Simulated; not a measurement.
# GaTi, r2SCAN: a self-consistent calculation at fixed positions

Program: an electronic-structure code (development build), plane waves with its own PAW datasets. The system is an isolated atom, molecule or cluster in a periodic box.

## Input

Lengths are in Å, energies in eV and positions fractional. Keys for the starting density, mixing and convergence are left out.

```yaml
crystal:
  lattice:
    - [12.401623, 0.0, 0.0]
    - [0.0, 11.619781, 0.0]
    - [0.0, 0.0, 13.382085]
  atoms:
    - { symbol: Ga, position: [0.126287, 0.890107, 0.90269] }
    - { symbol: Ti, position: [0.160696, 0.855872, 0.618577] }
kpoints:
  mp_grid: { grid: [1, 1, 1], shift: [0.0, 0.0, 0.0] }
magnetization:
  spin_polarized: false
scf:
  occupations: { method: methfessel_paxton, width: 0.0452 }
  lower_state_search: "off"
hamiltonian:
  pseudopotentials: { kind: paw }
  xc: r2scan
basis:
  ecutwfc: 500
```

## Result

- Free energy: -6285.7648 eV per cell, -3142.8824 eV per atom (its zero depends on the PAW datasets)
- Energy extrapolated to zero smearing: -6285.7616 eV per cell
- Valence electrons: 25
- k-points at the start of the run: 1
- Spin: not polarised

Electrons near each atom are the smooth valence density's integral over a sphere (radii in Å: Ga 1.40, Ti 1.40). The spheres may overlap, only waves up to 11 Å⁻¹ are summed, and the values aren't ionic charges.

| Atom | Electrons |
|---|---|
| Ga 1 | 11.45 |
| Ti 2 | 10.35 |

Long-wave Fourier components of the smooth valence density, as its integral over the cell times exp(-iG·r), in electrons:

| h k l | d, Å | Re | Im |
|---|---|---|---|
| 0 0 1 | 13.382 | 1.65 | 15.2 |
| 1 0 0 | 12.402 | 15.0 | -18.7 |
| 0 1 0 | 11.620 | 16.7 | 17.0 |
| 1 0 1 | 9.096 | 14.1 | 8.77 |
| 1 0 -1 | 9.096 | -8.83 | -9.14 |
| 0 1 1 | 8.774 | -7.79 | 9.99 |
| 0 1 -1 | 8.774 | 13.1 | -10.1 |
| 1 1 0 | 8.479 | 23.1 | -2.40 |
| 1 -1 0 | 8.479 | -2.65 | -22.5 |
| 1 1 1 | 7.162 | 3.38 | 13.9 |
| 1 1 -1 | 7.162 | 0.46 | -14.2 |
| 1 -1 1 | 7.162 | 17.1 | -4.25 |
| 1 -1 -1 | 7.162 | -10.2 | -0.42 |
| 0 0 2 | 6.691 | 4.67 | 0.23 |

This state isn't known to be the ground state.
